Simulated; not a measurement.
# Rb3Tl, a composed functional: a self-consistent calculation at fixed positions

Program: an electronic-structure code (development build), plane waves with its own PAW datasets. The cell is a known structure type with other elements put in, at an estimated volume. It was generated, and needn't be a real material.

## Input

Lengths are in Å, energies in eV and positions fractional. Keys for the starting density, mixing and convergence are left out.

```yaml
crystal:
  lattice:
    - [0.0, 4.410083, 4.410083]
    - [4.410083, 0.0, 4.410083]
    - [4.410083, 4.410083, 0.0]
  atoms:
    - { symbol: Rb, position: [0.5, 0.5, 0.5] }
    - { symbol: Rb, position: [0.75, 0.75, 0.75] }
    - { symbol: Tl, position: [0.0, 0.0, 0.0] }
    - { symbol: Rb, position: [0.25, 0.25, 0.25] }
kpoints:
  mp_grid: { grid: [4, 4, 4], shift: [0.0, 0.0, 0.0] }
magnetization:
  spin_polarized: false
scf:
  occupations: { method: methfessel_paxton, width: 0.0663 }
  lower_state_search: "off"
hamiltonian:
  pseudopotentials: { kind: paw }
  xc: { exchange: r2scan, correlation: pbe }
basis:
  ecutwfc: 500
```

## Result

- Free energy: -21288.7798 eV per cell, -5322.1950 eV per atom (its zero depends on the PAW datasets)
- Energy extrapolated to zero smearing: -21288.7780 eV per cell
- Valence electrons: 40
- k-points at the start of the run: 8
- Spin: not polarised

Electrons near each atom are the smooth valence density's integral over a sphere (radii in Å: Rb 1.40, Tl 1.40). The spheres may overlap, only waves up to 11 Å⁻¹ are summed, and the values aren't ionic charges.

| Atom | Electrons |
|---|---|
| Rb 1 | 7.48 |
| Rb 2 | 7.49 |
| Tl 3 | 11.25 |
| Rb 4 | 7.49 |

Long-wave Fourier components of the smooth valence density, as its integral over the cell times exp(-iG·r), in electrons:

| h k l | d, Å | Re | Im |
|---|---|---|---|
| 0 0 1 | 5.092 | 3.94 | 0.00 |
| 0 1 0 | 5.092 | 3.94 | 0.00 |
| 1 0 0 | 5.092 | 3.94 | 0.00 |
| 1 1 1 | 5.092 | 3.94 | 0.00 |
| 0 1 1 | 4.410 | 3.58 | 0.00 |
| 1 0 1 | 4.410 | 3.58 | 0.00 |
| 1 1 0 | 4.410 | 3.58 | 0.00 |
| 0 1 -1 | 3.118 | 20.2 | 0.00 |
| 1 0 -1 | 3.118 | 20.2 | 0.00 |
| 1 1 2 | 3.118 | 20.2 | 0.00 |
| 1 2 1 | 3.118 | 20.2 | 0.00 |
| 1 -1 0 | 3.118 | 20.2 | 0.00 |
| 2 1 1 | 3.118 | 20.2 | 0.00 |
| 0 1 2 | 2.659 | 2.36 | 0.00 |

This state isn't known to be the ground state.
